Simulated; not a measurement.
# B2F6Lu2Cd2, PBE: a self-consistent calculation at fixed positions

Program: an electronic-structure code (development build), plane waves with its own PAW datasets. The cell is a known structure type with other elements put in, at an estimated volume. It was generated, and needn't be a real material.

## Input

Lengths are in Å, energies in eV and positions fractional. Keys for the starting density, mixing and convergence are left out.

```yaml
crystal:
  lattice:
    - [2.187571, 4.441405, 2.891318]
    - [6.731902, 0.0, 0.0]
    - [-0.036344, 0.142836, -5.782635]
  atoms:
    - { symbol: B, position: [0.1958, 0.734, 0.9317] }
    - { symbol: B, position: [0.8042, 0.266, 0.0683] }
    - { symbol: F, position: [0.3716, 0.8183, 0.8583] }
    - { symbol: F, position: [0.6284, 0.1817, 0.1417] }
    - { symbol: F, position: [0.2702, 0.6993, 0.2222] }
    - { symbol: F, position: [0.7298, 0.3007, 0.7778] }
    - { symbol: Lu, position: [0.434, 0.334, 0.367] }
    - { symbol: Lu, position: [0.566, 0.666, 0.633] }
    - { symbol: Cd, position: [0.15638, 0.23398, 0.74216] }
    - { symbol: Cd, position: [0.84362, 0.76602, 0.25784] }
    - { symbol: F, position: [0.0426, 0.322, 0.287] }
    - { symbol: F, position: [0.9574, 0.678, 0.713] }
kpoints:
  mp_grid: { grid: [4, 3, 4], shift: [0.5, 0.5, 0.0] }
magnetization:
  spin_polarized: false
scf:
  occupations: { method: fermi_dirac, width: 0.093 }
  lower_state_search: "off"
hamiltonian:
  pseudopotentials: { kind: paw }
  xc: pbe
basis:
  ecutwfc: 420
```

## Result

- Free energy: -51126.4100 eV per cell, -4260.5342 eV per atom (its zero depends on the PAW datasets)
- Energy extrapolated to zero smearing: -51126.3179 eV per cell
- Valence electrons: 138
- k-points at the start of the run: 24
- Spin: not polarised

Electrons near each atom are the smooth valence density's integral over a sphere (radii in Å: B 1.15, F 0.96, Lu 1.40, Cd 1.40). The spheres may overlap, only waves up to 11 Å⁻¹ are summed, and the values aren't ionic charges.

| Atom | Electrons |
|---|---|
| B 1 | 3.65 |
| B 2 | 3.65 |
| F 3 | 6.79 |
| F 4 | 6.79 |
| F 5 | 6.84 |
| F 6 | 6.84 |
| Lu 7 | 23.21 |
| Lu 8 | 23.21 |
| Cd 9 | 18.77 |
| Cd 10 | 18.77 |
| F 11 | 6.81 |
| F 12 | 6.81 |

Long-wave Fourier components of the smooth valence density, as its integral over the cell times exp(-iG·r), in electrons:

| h k l | d, Å | Re | Im |
|---|---|---|---|
| 0 1 0 | 6.066 | -23.7 | 0.00 |
| 0 0 1 | 4.924 | -19.0 | 0.00 |
| 1 0 -1 | 4.815 | 8.90 | 0.00 |
| 1 1 0 | 4.734 | -8.85 | 0.00 |
| 1 0 0 | 4.511 | -16.3 | 0.00 |
| 0 1 1 | 4.323 | 13.9 | 0.00 |
| 1 1 -1 | 4.322 | -43.9 | 0.00 |
| 0 1 -1 | 3.464 | 18.8 | 0.00 |
| 1 -1 -1 | 3.389 | -14.7 | 0.00 |
| 1 2 0 | 3.253 | 8.41 | 0.00 |
| 1 -1 0 | 3.043 | 28.3 | 0.00 |
| 0 2 0 | 3.033 | -67.7 | 0.00 |
| 1 1 1 | 2.909 | 49.2 | 0.00 |
| 1 2 -1 | 2.908 | 3.98 | 0.00 |

This state isn't known to be the ground state.
